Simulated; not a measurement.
# Se8Lu4Cd2, r2SCAN: a self-consistent calculation at fixed positions

Program: an electronic-structure code (development build), plane waves with its own PAW datasets. The cell is a known structure type with other elements put in, then strained and with its atoms displaced. It was generated, and needn't be a real material.

## Input

Lengths are in Å, energies in eV and positions fractional. Keys for the starting density, mixing and convergence are left out.

```yaml
crystal:
  lattice:
    - [-0.070215, 5.683705, 5.605217]
    - [5.962192, -0.234473, 5.769475]
    - [5.800037, 5.685809, -0.072319]
  atoms:
    - { symbol: Se, position: [0.379278, 0.351543, 0.375988] }
    - { symbol: Se, position: [0.390289, 0.822948, 0.881262] }
    - { symbol: Se, position: [0.39473, 0.398274, 0.832602] }
    - { symbol: Se, position: [0.841191, 0.331416, 0.897888] }
    - { symbol: Se, position: [0.845902, 0.386974, 0.38537] }
    - { symbol: Se, position: [0.824624, 0.893977, 0.896686] }
    - { symbol: Se, position: [0.405035, 0.813905, 0.394711] }
    - { symbol: Se, position: [0.867194, 0.900816, 0.381403] }
    - { symbol: Lu, position: [0.697064, 0.608378, 0.576917] }
    - { symbol: Lu, position: [0.115897, 0.616517, 0.629795] }
    - { symbol: Lu, position: [0.679571, 0.592833, 0.094334] }
    - { symbol: Lu, position: [0.584836, 0.128456, 0.632318] }
    - { symbol: Cd, position: [0.991534, 0.008035, 0.978137] }
    - { symbol: Cd, position: [0.212766, 0.26805, 0.238306] }
kpoints:
  mp_grid: { grid: [3, 3, 3], shift: [0.5, 0.5, 0.0] }
magnetization:
  spin_polarized: false
scf:
  occupations: { method: fermi_dirac }
  lower_state_search: "off"
hamiltonian:
  pseudopotentials: { kind: paw }
  xc: r2scan
basis:
  ecutwfc: 500
```

## Result

- Free energy: -119356.4672 eV per cell, -8525.4619 eV per atom (its zero depends on the PAW datasets)
- Energy extrapolated to zero smearing: -119356.4671 eV per cell
- Valence electrons: 268
- k-points at the start of the run: 14
- Spin: not polarised

Electrons near each atom are the smooth valence density's integral over a sphere (radii in Å: Se 1.40, Lu 1.40, Cd 1.40). The spheres may overlap, only waves up to 11 Å⁻¹ are summed, and the values aren't ionic charges.

| Atom | Electrons |
|---|---|
| Se 1 | 15.14 |
| Se 2 | 15.07 |
| Se 3 | 15.12 |
| Se 4 | 15.31 |
| Se 5 | 15.37 |
| Se 6 | 15.23 |
| Se 7 | 15.08 |
| Se 8 | 15.15 |
| Lu 9 | 22.89 |
| Lu 10 | 22.66 |
| Lu 11 | 22.78 |
| Lu 12 | 22.72 |
| Cd 13 | 18.95 |
| Cd 14 | 18.68 |

Long-wave Fourier components of the smooth valence density, as the integral over the cell of the density times exp(-iG·r), in electrons:

| h k l | d, Å | Re | Im |
|---|---|---|---|
| 0 1 0 | 6.927 | -24.8 | 8.10 |
| 0 0 1 | 6.679 | -15.1 | 16.8 |
| 1 0 0 | 6.667 | -10.6 | 33.1 |
| 1 1 1 | 6.564 | -8.96 | -12.8 |
| 0 1 1 | 5.912 | 6.16 | 1.94 |
| 1 0 1 | 5.795 | 7.67 | -2.13 |
| 1 1 0 | 5.719 | -2.63 | 0.07 |
| 1 -1 0 | 4.222 | 27.7 | -3.15 |
| 0 1 -1 | 4.156 | 33.5 | -6.94 |
| 1 2 1 | 4.141 | 32.6 | -9.89 |
| 1 0 -1 | 4.081 | 27.1 | 12.2 |
| 1 1 2 | 4.060 | 31.5 | 4.60 |
| 2 1 1 | 3.990 | 28.5 | 11.3 |
| 0 2 1 | 3.616 | 43.2 | 39.0 |

This state isn't known to be the ground state.
